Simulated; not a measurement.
# Ge8Li4Ca4, r2SCAN: a self-consistent calculation at fixed positions

Program: an electronic-structure code (development build), plane waves with its own PAW datasets. The cell is strained, with displaced atoms. It was generated, and needn't be a real material.

## Input

Lengths are in Å, energies in eV and positions fractional. Keys for the starting density, mixing and convergence are left out.

```yaml
crystal:
  lattice:
    - [7.92882, 0.150789, 0.147843]
    - [0.073432, 3.972392, 0.044372]
    - [0.197307, 0.1216, 10.86575]
  atoms:
    - { symbol: Ge, position: [0.645985, 0.308811, 0.676964] }
    - { symbol: Ge, position: [0.864422, 0.756188, 0.149147] }
    - { symbol: Ge, position: [0.129273, 0.217771, 0.845279] }
    - { symbol: Ge, position: [0.346046, 0.77347, 0.324275] }
    - { symbol: Li, position: [0.988435, 0.207197, 0.614991] }
    - { symbol: Li, position: [0.495607, 0.735034, 0.104229] }
    - { symbol: Li, position: [0.523432, 0.234671, 0.866125] }
    - { symbol: Li, position: [0.995814, 0.735315, 0.368039] }
    - { symbol: Ge, position: [0.239722, 0.273925, 0.432725] }
    - { symbol: Ge, position: [0.261422, 0.653561, 0.931223] }
    - { symbol: Ge, position: [0.74261, 0.231207, 0.052094] }
    - { symbol: Ge, position: [0.760632, 0.752227, 0.569129] }
    - { symbol: Ca, position: [0.097176, 0.266756, 0.136379] }
    - { symbol: Ca, position: [0.378859, 0.769724, 0.617044] }
    - { symbol: Ca, position: [0.642791, 0.206565, 0.343537] }
    - { symbol: Ca, position: [0.866768, 0.748059, 0.853851] }
kpoints:
  mp_grid: { grid: [3, 5, 2], shift: [0.0, 0.0, 0.0] }
magnetization:
  spin_polarized: false
scf:
  occupations: { method: fermi_dirac }
  lower_state_search: "off"
hamiltonian:
  pseudopotentials: { kind: paw }
  xc: r2scan
basis:
  ecutwfc: 500
```

## Result

- Free energy: -42537.6102 eV per cell, -2658.6006 eV per atom (its zero depends on the PAW datasets)
- Energy extrapolated to zero smearing: -42537.5350 eV per cell
- Valence electrons: 164
- k-points at the start of the run: 16
- Spin: not polarised

Electrons near each atom are the smooth valence density's integral over a sphere (radii in Å: Ge 1.40, Li 1.40, Ca 1.40). The spheres may overlap, only waves up to 11 Å⁻¹ are summed, and the values aren't ionic charges.

| Atom | Electrons |
|---|---|
| Ge 1 | 13.17 |
| Ge 2 | 13.19 |
| Ge 3 | 13.10 |
| Ge 4 | 13.07 |
| Li 5 | 2.65 |
| Li 6 | 2.63 |
| Li 7 | 2.86 |
| Li 8 | 2.68 |
| Ge 9 | 13.05 |
| Ge 10 | 13.05 |
| Ge 11 | 13.09 |
| Ge 12 | 13.07 |
| Ca 13 | 8.55 |
| Ca 14 | 8.44 |
| Ca 15 | 8.40 |
| Ca 16 | 8.48 |

Long-wave Fourier components of the smooth valence density, as its integral over the cell times exp(-iG·r), in electrons:

| h k l | d, Å | Re | Im |
|---|---|---|---|
| 0 0 1 | 10.858 | 3.83 | 0.81 |
| 1 0 0 | 7.921 | 3.74 | 2.90 |
| 1 0 1 | 6.512 | 17.9 | 1.43 |
| 1 0 -1 | 6.292 | 25.6 | 3.74 |
| 0 0 2 | 5.429 | 5.87 | 0.76 |
| 1 0 2 | 4.556 | 46.9 | -1.65 |
| 1 0 -2 | 4.404 | -42.7 | -1.49 |
| 0 1 0 | 3.970 | -4.10 | -0.62 |
| 2 0 0 | 3.960 | -43.9 | 0.68 |
| 2 0 1 | 3.765 | 17.7 | -1.53 |
| 0 1 1 | 3.754 | 3.31 | -8.86 |
| 0 1 -1 | 3.703 | -9.35 | 2.08 |
| 2 0 -1 | 3.678 | -11.5 | -0.91 |
| 0 0 3 | 3.619 | 2.24 | 2.81 |

This state isn't known to be the ground state.
